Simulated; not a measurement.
# Cu5Sr, HSE06: a self-consistent calculation at fixed positions

Program: an electronic-structure code (development build), plane waves with its own PAW datasets. The cell is a crystal's, with a point defect. It was generated, and needn't be a real material.

## Input

Lengths are in Å, energies in eV and positions fractional. Keys for the starting density, mixing and convergence are left out.

```yaml
crystal:
  lattice:
    - [5.301536, 0.016814, -0.039591]
    - [-2.636206, 4.618381, -0.04778]
    - [-0.030538, -0.060187, 4.15752]
  atoms:
    - { symbol: Cu, position: [0.313573, 0.636206, 0.987826] }
    - { symbol: Sr, position: [0.709822, 0.313023, 0.004481] }
    - { symbol: Cu, position: [0.037084, 0.003171, 0.004748] }
    - { symbol: Cu, position: [0.502036, 0.952124, 0.540438] }
    - { symbol: Cu, position: [0.529901, 0.519698, 0.527411] }
    - { symbol: Cu, position: [0.997464, 0.493304, 0.507975] }
kpoints:
  mp_grid: { grid: [2, 2, 3], shift: [0, 0, 0] }
magnetization:
  spin_polarized: false
scf:
  occupations: { method: fermi_dirac }
hamiltonian:
  pseudopotentials: { kind: paw }
  xc: hse06
basis:
  ecutwfc: 420
```

## Result

The hybrid ran on the mesh above. Its free energy and density were then corrected to a 4×4×4 mesh, by adding the change that a PBE run showed between the two meshes.

- Free energy: -36663.4267 eV per cell, -6110.5711 eV per atom (its zero depends on the PAW datasets)
- Valence electrons: 105
- k-points at the start of the run: 8
- Spin: not polarised

Electrons near each atom are the smooth valence density's integral over a sphere (radii in Å: Cu 1.40, Sr 1.40). The spheres may overlap, only waves up to 11 Å⁻¹ are summed, and the values aren't ionic charges.

| Atom | Electrons |
|---|---|
| Cu 1 | 18.58 |
| Sr 2 | 8.46 |
| Cu 3 | 18.12 |
| Cu 4 | 18.59 |
| Cu 5 | 18.52 |
| Cu 6 | 18.69 |

Long-wave Fourier components of the smooth valence density, as the integral over the cell of the density times exp(-iG·r), in electrons:

| h k l | d, Å | Re | Im |
|---|---|---|---|
| 0 1 0 | 4.625 | -14.3 | 12.4 |
| 1 0 0 | 4.611 | -8.38 | -9.10 |
| 1 -1 0 | 4.588 | -12.4 | 11.9 |
| 0 0 1 | 4.156 | -9.40 | 8.39 |
| 0 1 -1 | 3.137 | 21.3 | 1.87 |
| 1 0 -1 | 3.130 | 20.9 | -9.31 |
| 1 -1 1 | 3.083 | 15.8 | 0.85 |
| 1 -1 -1 | 3.077 | 20.2 | 6.01 |
| 0 1 1 | 3.048 | 16.3 | 0.28 |
| 1 0 1 | 3.046 | 21.7 | -21.9 |
| 1 1 0 | 2.672 | 16.6 | -8.75 |
| 1 -2 0 | 2.659 | 19.1 | -1.98 |
| 2 -1 0 | 2.651 | 15.3 | -8.49 |
| 0 2 0 | 2.313 | 44.0 | -5.61 |

This state isn't known to be the ground state.
